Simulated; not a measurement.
# TiZr7O16, PBE +U: a self-consistent calculation at fixed positions

Program: an electronic-structure code (development build), plane waves with its own PAW datasets. The cell is a crystal's, with a point defect. It was generated, and needn't be a real material.

## Input

Lengths are in Å, energies in eV and positions fractional. Keys for the starting density, mixing and convergence are left out.

```yaml
crystal:
  lattice:
    - [0.0, 5.16490431, 5.16490431]
    - [5.16490431, 0.0, 5.16490431]
    - [5.16490431, 5.16490431, 0.0]
  atoms:
    - { symbol: Ti, position: [0.0, 0.0, 0.0], spin: 2.0 }
    - { symbol: Zr, position: [0.0, 0.0, 0.5] }
    - { symbol: Zr, position: [0.0, 0.5, 0.0] }
    - { symbol: Zr, position: [0.0, 0.5, 0.5] }
    - { symbol: Zr, position: [0.5, 0.0, 0.0] }
    - { symbol: Zr, position: [0.5, 0.0, 0.5] }
    - { symbol: Zr, position: [0.5, 0.5, 0.0] }
    - { symbol: Zr, position: [0.5, 0.5, 0.5] }
    - { symbol: O, position: [0.125, 0.125, 0.125] }
    - { symbol: O, position: [0.125, 0.125, 0.625] }
    - { symbol: O, position: [0.125, 0.625, 0.125] }
    - { symbol: O, position: [0.125, 0.625, 0.625] }
    - { symbol: O, position: [0.625, 0.125, 0.125] }
    - { symbol: O, position: [0.625, 0.125, 0.625] }
    - { symbol: O, position: [0.625, 0.625, 0.125] }
    - { symbol: O, position: [0.625, 0.625, 0.625] }
    - { symbol: O, position: [0.375, 0.375, 0.375] }
    - { symbol: O, position: [0.375, 0.375, 0.875] }
    - { symbol: O, position: [0.375, 0.875, 0.375] }
    - { symbol: O, position: [0.375, 0.875, 0.875] }
    - { symbol: O, position: [0.875, 0.375, 0.375] }
    - { symbol: O, position: [0.875, 0.375, 0.875] }
    - { symbol: O, position: [0.875, 0.875, 0.375] }
    - { symbol: O, position: [0.875, 0.875, 0.875] }
kpoints:
  mp_grid: { grid: [3, 3, 3], shift: [0.0, 0.0, 0.0] }
magnetization:
  spin_polarized: true
scf:
  occupations: { method: fermi_dirac }
hamiltonian:
  pseudopotentials: { kind: paw }
  xc: pbe
  hubbard:
    projectors: all-electron-ortho-atomic
    sites: [{ species: Ti, l: d, u_eff: 3.24 }]
basis:
  ecutwfc: 420
total_charge: -2
```

## Result

- Free energy: -40874.5753 eV per cell, -1703.1073 eV per atom (its zero depends on the PAW datasets)
- Energy extrapolated to zero smearing: -40874.5334 eV per cell
- Valence electrons: 194
- k-points at the start of the run: 14 (the crystal's symmetry wasn't imposed)
- Spin: collinear
- Total spin moment of the cell: about 1.9 μB

Electrons near each atom are the smooth valence density's integral over a sphere (radii in Å: Ti 1.40, Zr 1.40, O 0.95). The spheres may overlap, only waves up to 11 Å⁻¹ are summed, and the values aren't ionic charges. The spin moments are the program's own, from other spheres that don't overlap.

| Atom | Electrons | Spin moment, μB |
|---|---|---|
| Ti 1 | 11.04 | 1.32 |
| Zr 2 | 10.12 | 0.01 |
| Zr 3 | 10.12 | 0.01 |
| Zr 4 | 10.12 | 0.01 |
| Zr 5 | 10.12 | 0.01 |
| Zr 6 | 10.12 | 0.01 |
| Zr 7 | 10.12 | 0.01 |
| Zr 8 | 10.14 | 0.01 |
| O 9 | 5.76 | 0.00 |
| O 10 | 5.76 | 0.00 |
| O 11 | 5.76 | 0.00 |
| O 12 | 5.78 | 0.00 |
| O 13 | 5.76 | 0.00 |
| O 14 | 5.78 | 0.00 |
| O 15 | 5.78 | 0.00 |
| O 16 | 5.78 | 0.00 |
| O 17 | 5.78 | 0.00 |
| O 18 | 5.78 | 0.00 |
| O 19 | 5.78 | 0.00 |
| O 20 | 5.76 | 0.00 |
| O 21 | 5.78 | 0.00 |
| O 22 | 5.76 | 0.00 |
| O 23 | 5.76 | 0.00 |
| O 24 | 5.76 | 0.00 |

Eigenvalues of the Hubbard occupation matrices (spin up; spin down):

- Ti 1 3d: 0.12 0.12 0.13 0.86 0.96; 0.04 0.04 0.11 0.11 0.11

Long-wave Fourier components of the smooth valence density, as its integral over the cell times exp(-iG·r), in electrons:

| h k l | d, Å | Re | Im |
|---|---|---|---|
| 0 0 1 | 5.964 | 0.83 | 0.00 |
| 0 1 0 | 5.964 | 0.83 | 0.00 |
| 1 0 0 | 5.964 | 0.83 | 0.00 |
| 1 1 1 | 5.964 | 0.83 | 0.00 |
| 0 1 1 | 5.165 | 0.89 | 0.00 |
| 1 0 1 | 5.165 | 0.90 | 0.00 |
| 1 1 0 | 5.165 | 0.90 | 0.00 |
| 0 1 -1 | 3.652 | 1.35 | 0.00 |
| 1 0 -1 | 3.652 | 1.34 | 0.00 |
| 1 1 2 | 3.652 | 1.34 | 0.00 |
| 1 2 1 | 3.652 | 1.34 | 0.00 |
| 1 -1 0 | 3.652 | 1.34 | 0.00 |
| 2 1 1 | 3.652 | 1.35 | 0.00 |
| 0 1 2 | 3.115 | 1.41 | 0.00 |

This state isn't known to be the ground state.
